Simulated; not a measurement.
# Y2Se6Ag2Ba2, PBE: a self-consistent calculation at fixed positions

Program: an electronic-structure code (development build), plane waves with its own PAW datasets. The cell is strained, with displaced atoms. It was generated, and needn't be a real material.

## Input

Lengths are in Å, energies in eV and positions fractional. Keys for the starting density, mixing and convergence are left out.

```yaml
crystal:
  lattice:
    - [4.370613, -0.008402, -0.001882]
    - [2.19921, -7.226466, -0.00733]
    - [0.004722, -0.009688, -11.007236]
  atoms:
    - { symbol: "Y", position: [0.986152, 0.992266, 0.007613] }
    - { symbol: "Y", position: [0.994002, 0.001144, 0.503732] }
    - { symbol: Se, position: [0.702814, 0.709887, 0.949494] }
    - { symbol: Se, position: [0.383171, 0.266563, 0.448696] }
    - { symbol: Se, position: [0.372438, 0.277904, 0.051724] }
    - { symbol: Se, position: [0.618619, 0.731118, 0.54117] }
    - { symbol: Ag, position: [0.576016, 0.916775, 0.752834] }
    - { symbol: Ag, position: [0.434242, 0.078637, 0.245389] }
    - { symbol: Se, position: [0.048724, 0.833404, 0.241819] }
    - { symbol: Se, position: [0.901827, 0.157929, 0.750689] }
    - { symbol: Ba, position: [0.205275, 0.508298, 0.751052] }
    - { symbol: Ba, position: [0.728838, 0.516345, 0.236226] }
kpoints:
  mp_grid: { grid: [4, 3, 2], shift: [0.0, 0.0, 0.5] }
magnetization:
  spin_polarized: false
scf:
  occupations: { method: fermi_dirac }
  lower_state_search: "off"
hamiltonian:
  pseudopotentials: { kind: paw }
  xc: pbe
basis:
  ecutwfc: 420
```

## Result

- Free energy: -67610.2264 eV per cell, -5634.1855 eV per atom (its zero depends on the PAW datasets)
- Energy extrapolated to zero smearing: -67610.2264 eV per cell
- Valence electrons: 176
- k-points at the start of the run: 12
- Spin: not polarised

Electrons near each atom are the smooth valence density's integral over a sphere (radii in Å: Y 1.40, Se 1.40, Ag 1.40, Ba 1.40). The spheres may overlap, only waves up to 11 Å⁻¹ are summed, and the values aren't ionic charges.

| Atom | Electrons |
|---|---|
| Y 1 | 8.71 |
| Y 2 | 8.69 |
| Se 3 | 15.07 |
| Se 4 | 15.02 |
| Se 5 | 15.04 |
| Se 6 | 15.02 |
| Ag 7 | 18.07 |
| Ag 8 | 18.07 |
| Se 9 | 15.10 |
| Se 10 | 15.06 |
| Ba 11 | 7.33 |
| Ba 12 | 7.34 |

Long-wave Fourier components of the smooth valence density, as its integral over the cell times exp(-iG·r), in electrons:

| h k l | d, Å | Re | Im |
|---|---|---|---|
| 0 0 1 | 11.007 | 2.26 | -1.26 |
| 0 1 0 | 7.222 | 39.3 | 2.18 |
| 0 1 1 | 6.043 | -11.0 | 0.56 |
| 0 1 -1 | 6.034 | 6.35 | 0.72 |
| 0 0 2 | 5.504 | -12.0 | -2.67 |
| 0 1 2 | 4.381 | -22.4 | -2.16 |
| 0 1 -2 | 4.374 | -21.7 | 1.25 |
| 1 1 0 | 4.188 | -29.8 | 9.36 |
| 1 0 0 | 4.179 | -21.7 | 8.79 |
| 1 1 1 | 3.916 | 13.1 | 4.82 |
| 1 1 -1 | 3.912 | -19.6 | 4.04 |
| 1 0 1 | 3.907 | -19.6 | 6.02 |
| 1 0 -1 | 3.906 | 31.7 | 0.33 |
| 0 0 3 | 3.669 | -7.20 | -2.44 |

This state isn't known to be the ground state.
